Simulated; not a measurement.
# Re2Ga2As2, r2SCAN: a self-consistent calculation at fixed positions

Program: an electronic-structure code (development build), plane waves with its own PAW datasets. The cell is a known structure type with other elements put in, at an estimated volume. It was generated, and needn't be a real material.

## Input

Lengths are in Å, energies in eV and positions fractional. Keys for the starting density, mixing and convergence are left out.

```yaml
crystal:
  lattice:
    - [3.335848, 0.0, 0.0]
    - [0.0, 3.335848, 0.0]
    - [0.0, 0.0, 8.411158]
  atoms:
    - { symbol: Re, position: [0.75, 0.75, 0.73063] }
    - { symbol: Re, position: [0.25, 0.25, 0.26937] }
    - { symbol: Ga, position: [0.25, 0.25, 0.9146] }
    - { symbol: Ga, position: [0.75, 0.75, 0.0854] }
    - { symbol: As, position: [0.75, 0.75, 0.4152] }
    - { symbol: As, position: [0.25, 0.25, 0.5848] }
kpoints:
  mp_grid: { grid: [5, 5, 2], shift: [0.0, 0.0, 0.0] }
magnetization:
  spin_polarized: false
scf:
  occupations: { method: fermi_dirac }
  lower_state_search: "off"
hamiltonian:
  pseudopotentials: { kind: paw }
  xc: r2scan
basis:
  ecutwfc: 500
```

## Result

- Free energy: -39069.7554 eV per cell, -6511.6259 eV per atom (its zero depends on the PAW datasets)
- Energy extrapolated to zero smearing: -39069.6934 eV per cell
- Valence electrons: 86
- k-points at the start of the run: 12
- Spin: not polarised

Electrons near each atom are the smooth valence density's integral over a sphere (radii in Å: Re 1.40, Ga 1.40, As 1.40). The spheres may overlap, only waves up to 11 Å⁻¹ are summed, and the values aren't ionic charges.

| Atom | Electrons |
|---|---|
| Re 1 | 13.60 |
| Re 2 | 13.60 |
| Ga 3 | 12.14 |
| Ga 4 | 12.14 |
| As 5 | 14.47 |
| As 6 | 14.47 |

Long-wave Fourier components of the smooth valence density, as its integral over the cell times exp(-iG·r), in electrons:

| h k l | d, Å | Re | Im |
|---|---|---|---|
| 0 0 1 | 8.411 | -6.51 | 0.00 |
| 0 0 2 | 4.206 | 0.57 | 0.00 |
| 0 1 1 | 3.101 | 2.90 | 0.00 |
| 0 1 -1 | 3.101 | -2.90 | 0.00 |
| 1 0 1 | 3.101 | 2.90 | 0.00 |
| 1 0 -1 | 3.101 | -2.90 | 0.00 |
| 0 0 3 | 2.804 | 5.28 | 0.00 |
| 0 1 2 | 2.614 | 2.18 | 0.00 |
| 0 1 -2 | 2.614 | -2.18 | 0.00 |
| 1 0 2 | 2.614 | 2.18 | 0.00 |
| 1 0 -2 | 2.614 | -2.18 | 0.00 |
| 1 1 0 | 2.359 | -44.5 | 0.00 |
| 1 -1 0 | 2.359 | 44.5 | 0.00 |
| 1 1 1 | 2.271 | 2.27 | 0.00 |

This state isn't known to be the ground state.
